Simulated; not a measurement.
# SrAs, PBE: a self-consistent calculation at fixed positions

Program: an electronic-structure code (development build), plane waves with its own PAW datasets. The cell is a known structure type with other elements put in, then strained and with its atoms displaced. It was generated, and needn't be a real material.

## Input

Lengths are in Å, energies in eV and positions fractional. Keys for the starting density, mixing and convergence are left out.

```yaml
crystal:
  lattice:
    - [0.010942, 3.077767, 3.100117]
    - [3.135685, 0.009147, 3.101911]
    - [3.156717, 3.100593, -0.011884]
  atoms:
    - { symbol: Sr, position: [0.499011, 0.416975, 0.553769] }
    - { symbol: As, position: [0.991616, 0.019476, 0.973078] }
kpoints:
  mp_grid: { grid: [5, 5, 5], shift: [0.0, 0.5, 0.5] }
magnetization:
  spin_polarized: false
scf:
  occupations: { method: fermi_dirac }
  lower_state_search: "off"
hamiltonian:
  pseudopotentials: { kind: paw }
  xc: pbe
basis:
  ecutwfc: 420
```

## Result

- Free energy: -8401.5409 eV per cell, -4200.7704 eV per atom (its zero depends on the PAW datasets)
- Energy extrapolated to zero smearing: -8401.4884 eV per cell
- Valence electrons: 25
- k-points at the start of the run: 63
- Spin: not polarised

Electrons near each atom are the smooth valence density's integral over a sphere (radii in Å: Sr 1.40, As 1.40). The spheres may overlap, only waves up to 11 Å⁻¹ are summed, and the values aren't ionic charges.

| Atom | Electrons |
|---|---|
| Sr 1 | 8.12 |
| As 2 | 14.02 |

Long-wave Fourier components of the smooth valence density, as the integral over the cell of the density times exp(-iG·r), in electrons:

| h k l | d, Å | Re | Im |
|---|---|---|---|
| 0 0 1 | 3.613 | 5.80 | 3.77 |
| 1 1 1 | 3.595 | 5.69 | 0.06 |
| 0 1 0 | 3.581 | 6.30 | -4.17 |
| 1 0 0 | 3.578 | 5.62 | 0.56 |
| 0 1 1 | 3.141 | 15.2 | 1.37 |
| 1 1 0 | 3.107 | 14.5 | 1.67 |
| 1 0 1 | 3.084 | 14.5 | 0.74 |
| 1 0 -1 | 2.212 | 10.5 | 0.06 |
| 1 1 2 | 2.212 | 10.4 | 1.66 |
| 1 2 1 | 2.205 | 10.0 | 1.70 |
| 0 1 -1 | 2.194 | 9.34 | -0.09 |
| 1 -1 0 | 2.189 | 10.1 | -0.04 |
| 2 1 1 | 2.184 | 10.4 | 1.73 |
| 0 1 2 | 1.897 | 4.53 | 1.77 |

This state isn't known to be the ground state.
